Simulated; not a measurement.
# OsBr4, B3LYP: a self-consistent calculation at fixed positions

Program: an electronic-structure code (development build), plane waves with its own PAW datasets. The system is an isolated atom, molecule or cluster in a periodic box.

## Input

Lengths are in Å, energies in eV and positions fractional. Keys for the starting density, mixing and convergence are left out.

```yaml
crystal:
  lattice:
    - [14.582758, 0.0, 0.0]
    - [0.0, 13.75934, 0.0]
    - [0.0, 0.0, 14.520176]
  atoms:
    - { symbol: Os, position: [0.50692656, 0.493101618, 0.516344087], spin: 2 }
    - { symbol: Br, position: [0.644306792, 0.376979428, 0.540392308] }
    - { symbol: Br, position: [0.509851541, 0.623020572, 0.642773741] }
    - { symbol: Br, position: [0.355693208, 0.393231056, 0.526192003] }
    - { symbol: Br, position: [0.524682477, 0.569055355, 0.357226259] }
kpoints:
  mp_grid: { grid: [1, 1, 1], shift: [0, 0, 0] }
magnetization:
  spin_polarized: true
scf:
  occupations: { method: methfessel_paxton, width: 0.0241 }
hamiltonian:
  pseudopotentials: { kind: paw }
  xc: b3lyp
basis:
  ecutwfc: 420
```

## Result

- Free energy: -22572.5463 eV per cell, -4514.5093 eV per atom (its zero depends on the PAW datasets)
- Valence electrons: 44
- k-points at the start of the run: 1
- Spin: collinear, with every site's spin moment under 0.01 μB

Electrons near each atom are the smooth valence density's integral over a sphere (radii in Å: Os 1.40, Br 1.40). The spheres may overlap, only waves up to 11 Å⁻¹ are summed, and the values aren't ionic charges.

| Atom | Electrons |
|---|---|
| Os 1 | 14.24 |
| Br 2 | 5.94 |
| Br 3 | 5.95 |
| Br 4 | 5.93 |
| Br 5 | 5.95 |

Long-wave Fourier components of the smooth valence density, as its integral over the cell times exp(-iG·r), in electrons:

| h k l | d, Å | Re | Im |
|---|---|---|---|
| 1 0 0 | 14.583 | -37.2 | 2.13 |
| 0 0 1 | 14.520 | -37.0 | 4.38 |
| 0 1 0 | 13.759 | -36.4 | -2.04 |
| 1 0 1 | 10.289 | 30.7 | -4.69 |
| 1 0 -1 | 10.289 | 30.8 | 1.82 |
| 1 1 0 | 10.008 | 31.0 | -2.72 |
| 1 -1 0 | 10.008 | 31.6 | -0.28 |
| 0 1 1 | 9.988 | 31.3 | 1.86 |
| 0 1 -1 | 9.988 | 30.4 | 7.00 |
| 1 1 1 | 8.240 | -26.1 | 1.95 |
| 1 1 -1 | 8.240 | -26.2 | -2.56 |
| 1 -1 1 | 8.240 | -26.7 | 3.55 |
| 1 -1 -1 | 8.240 | -26.0 | 0.88 |
| 2 0 0 | 7.291 | 22.9 | -3.78 |

This state isn't known to be the ground state.
